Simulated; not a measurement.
# B3LiCa4N6, PBE: a self-consistent calculation at fixed positions

Program: an electronic-structure code (development build), plane waves with its own PAW datasets. The cell is strained, with displaced atoms. It was generated, and needn't be a real material.

## Input

Lengths are in Å, energies in eV and positions fractional. Keys for the starting density, mixing and convergence are left out.

```yaml
crystal:
  lattice:
    - [-3.657913, 3.657103, 3.65352]
    - [3.650669, -3.655881, 3.645054]
    - [3.65749, 3.655457, -3.652298]
  atoms:
    - { symbol: B, position: [0.994977, 0.496766, 0.500347] }
    - { symbol: B, position: [0.500303, 0.999497, 0.503428] }
    - { symbol: B, position: [0.507897, 0.50629, 0.004212] }
    - { symbol: Li, position: [0.002199, 0.00604, 0.000829] }
    - { symbol: Ca, position: [0.49647, 0.500564, 0.497724] }
    - { symbol: Ca, position: [0.500748, 0.997848, 0.994166] }
    - { symbol: Ca, position: [0.002634, 0.003018, 0.501022] }
    - { symbol: Ca, position: [0.003744, 0.503378, 0.00225] }
    - { symbol: "N", position: [0.995689, 0.3085, 0.311564] }
    - { symbol: "N", position: [0.30827, 0.991575, 0.306986] }
    - { symbol: "N", position: [0.008493, 0.688821, 0.68813] }
    - { symbol: "N", position: [0.693077, 0.994867, 0.686891] }
    - { symbol: "N", position: [0.313932, 0.317377, 0.004805] }
    - { symbol: "N", position: [0.687643, 0.690307, 0.001766] }
kpoints:
  mp_grid: { grid: [4, 4, 4], shift: [0.5, 0.0, 0.5] }
magnetization:
  spin_polarized: false
scf:
  occupations: { method: fermi_dirac, width: 0.0214 }
  lower_state_search: "off"
hamiltonian:
  pseudopotentials: { kind: paw }
  xc: pbe
basis:
  ecutwfc: 420
```

## Result

- Free energy: -10259.5282 eV per cell, -732.8234 eV per atom (its zero depends on the PAW datasets)
- Energy extrapolated to zero smearing: -10259.5282 eV per cell
- Valence electrons: 82
- k-points at the start of the run: 32
- Spin: not polarised

Electrons near each atom are the smooth valence density's integral over a sphere (radii in Å: B 1.15, Li 1.40, Ca 1.40, N 1.02). The spheres may overlap, only waves up to 11 Å⁻¹ are summed, and the values aren't ionic charges.

| Atom | Electrons |
|---|---|
| B 1 | 4.30 |
| B 2 | 4.08 |
| B 3 | 4.25 |
| Li 4 | 2.94 |
| Ca 5 | 8.43 |
| Ca 6 | 8.44 |
| Ca 7 | 8.44 |
| Ca 8 | 8.44 |
| N 9 | 5.02 |
| N 10 | 5.00 |
| N 11 | 5.07 |
| N 12 | 5.01 |
| N 13 | 5.00 |
| N 14 | 5.07 |

Long-wave Fourier components of the smooth valence density, as its integral over the cell times exp(-iG·r), in electrons:

| h k l | d, Å | Re | Im |
|---|---|---|---|
| 1 -1 0 | 5.170 | 2.43 | 0.83 |
| 1 0 -1 | 5.169 | 2.19 | 0.17 |
| 0 0 1 | 5.169 | 2.63 | -0.18 |
| 1 0 0 | 5.167 | 2.69 | -0.40 |
| 0 1 -1 | 5.165 | 2.53 | -0.23 |
| 0 1 0 | 5.159 | 2.53 | 0.56 |
| 1 -1 1 | 3.656 | -8.75 | -0.31 |
| 1 -1 -1 | 3.654 | -8.49 | 0.20 |
| 1 1 -1 | 3.649 | -8.59 | 0.64 |
| 2 -1 0 | 2.986 | -10.5 | 0.04 |
| 2 -1 -1 | 2.985 | -9.23 | 0.34 |
| 1 0 -2 | 2.985 | -9.55 | 0.57 |
| 0 1 -2 | 2.985 | -9.90 | -0.36 |
| 2 0 -1 | 2.984 | -10.0 | -0.60 |

This state isn't known to be the ground state.
